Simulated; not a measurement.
# Te4Sn4, PBE: a self-consistent calculation at fixed positions

Program: an electronic-structure code (development build), plane waves with its own PAW datasets. The cell is strained, with displaced atoms. It was generated, and needn't be a real material.

## Input

Lengths are in Å, energies in eV and positions fractional. Keys for the starting density, mixing and convergence are left out.

```yaml
crystal:
  lattice:
    - [-3.126579, 6.254687, 3.115244]
    - [3.172227, -3.141295, 6.304038]
    - [3.122527, 3.118573, 0.013489]
  atoms:
    - { symbol: Te, position: [0.208509, 0.363813, 0.942822] }
    - { symbol: Te, position: [0.213516, 0.89099, 0.37583] }
    - { symbol: Te, position: [0.754931, 0.136422, 0.555848] }
    - { symbol: Te, position: [0.779436, 0.624104, 0.166047] }
    - { symbol: Sn, position: [0.104416, 0.985353, 0.853581] }
    - { symbol: Sn, position: [0.070956, 0.499599, 0.525787] }
    - { symbol: Sn, position: [0.444926, 0.76538, 0.75917] }
    - { symbol: Sn, position: [0.492062, 0.223741, 0.317111] }
kpoints:
  mp_grid: { grid: [3, 3, 4], shift: [0.5, 0.0, 0.0] }
magnetization:
  spin_polarized: false
scf:
  occupations: { method: fermi_dirac }
  lower_state_search: "off"
hamiltonian:
  pseudopotentials: { kind: paw }
  xc: pbe
basis:
  ecutwfc: 420
```

## Result

- Free energy: -52012.5520 eV per cell, -6501.5690 eV per atom (its zero depends on the PAW datasets)
- Energy extrapolated to zero smearing: -52012.5130 eV per cell
- Valence electrons: 120
- k-points at the start of the run: 19
- Spin: not polarised

Electrons near each atom are the smooth valence density's integral over a sphere (radii in Å: Te 1.40, Sn 1.40). The spheres may overlap, only waves up to 11 Å⁻¹ are summed, and the values aren't ionic charges.

| Atom | Electrons |
|---|---|
| Te 1 | 14.22 |
| Te 2 | 14.56 |
| Te 3 | 14.08 |
| Te 4 | 13.99 |
| Sn 5 | 12.63 |
| Sn 6 | 12.25 |
| Sn 7 | 12.06 |
| Sn 8 | 12.14 |

Long-wave Fourier components of the smooth valence density, as its integral over the cell times exp(-iG·r), in electrons:

| h k l | d, Å | Re | Im |
|---|---|---|---|
| 0 1 0 | 7.603 | 4.06 | -1.32 |
| 1 0 0 | 7.211 | 7.01 | -16.9 |
| 1 -1 0 | 5.767 | -8.97 | -6.94 |
| 1 1 0 | 4.823 | -2.27 | -2.39 |
| 1 0 1 | 4.223 | 11.8 | -2.16 |
| 0 0 1 | 4.217 | -9.92 | 0.31 |
| 0 2 0 | 3.801 | -0.21 | 0.26 |
| 0 1 1 | 3.781 | -10.4 | 10.2 |
| 1 -1 1 | 3.766 | -0.41 | -1.13 |
| 1 -2 0 | 3.639 | -10.4 | -13.8 |
| 1 1 1 | 3.622 | -6.83 | -1.43 |
| 2 0 0 | 3.606 | -15.4 | -15.0 |
| 0 1 -1 | 3.601 | -7.59 | -2.27 |
| 2 -1 0 | 3.507 | 4.81 | -3.64 |

This state isn't known to be the ground state.
